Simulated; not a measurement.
# YAu2, RPBE with spin-orbit coupling: a self-consistent calculation at fixed positions

Program: an electronic-structure code (development build), plane waves with its own PAW datasets. The cell is a known structure type with other elements put in, at an estimated volume. It was generated, and needn't be a real material.

## Input

Lengths are in Å, energies in eV and positions fractional. Keys for the starting density, mixing and convergence are left out.

```yaml
crystal:
  lattice:
    - [4.412627, 0.0, 0.0]
    - [-2.206313, 3.821449, 0.0]
    - [0.0, 0.0, 3.270394]
  atoms:
    - { symbol: "Y", position: [0.0, 0.0, 0.0] }
    - { symbol: Au, position: [0.3333, 0.6667, 0.5] }
    - { symbol: Au, position: [0.6666, 0.3333, 0.5] }
kpoints:
  mp_grid: { grid: [5, 5, 6], shift: [0.0, 0.0, 0.0] }
magnetization:
  noncollinear: true
  spin_orbit: true
scf:
  occupations: { method: fermi_dirac }
hamiltonian:
  pseudopotentials: { kind: paw_fr }
  xc: rpbe
basis:
  ecutwfc: 420
```

## Result

- Free energy: -30259.3731 eV per cell, -10086.4577 eV per atom (its zero depends on the PAW datasets)
- Energy extrapolated to zero smearing: -30259.3410 eV per cell
- Valence electrons: 49
- k-points at the start of the run: 36
- Spin: spinor wavefunctions, with every site's spin moment under 0.01 μB

Electrons near each atom are the smooth valence density's integral over a sphere (radii in Å: Y 1.40, Au 1.40). The spheres may overlap, only waves up to 11 Å⁻¹ are summed, and the values aren't ionic charges.

| Atom | Electrons |
|---|---|
| Y 1 | 9.02 |
| Au 2 | 18.24 |
| Au 3 | 18.24 |

Long-wave Fourier components of the smooth valence density, as the integral over the cell of the density times exp(-iG·r), in electrons:

| h k l | d, Å | Re | Im |
|---|---|---|---|
| 0 1 0 | 3.821 | -7.26 | 0.00 |
| 1 0 0 | 3.821 | -7.27 | 0.00 |
| 1 -1 0 | 3.821 | -7.27 | 0.00 |
| 0 0 1 | 3.270 | -19.4 | 0.00 |
| 0 1 1 | 2.485 | 13.7 | 0.00 |
| 0 1 -1 | 2.485 | 13.7 | 0.00 |
| 1 0 1 | 2.485 | 13.7 | 0.00 |
| 1 0 -1 | 2.485 | 13.7 | 0.00 |
| 1 -1 1 | 2.485 | 13.7 | 0.00 |
| 1 -1 -1 | 2.485 | 13.7 | 0.00 |
| 1 1 0 | 2.206 | 19.7 | 0.01 |
| 1 -2 0 | 2.206 | 19.7 | 0.01 |
| 2 -1 0 | 2.206 | 19.7 | 0.01 |
| 0 2 0 | 1.911 | -3.96 | 0.00 |

This state isn't known to be the ground state.
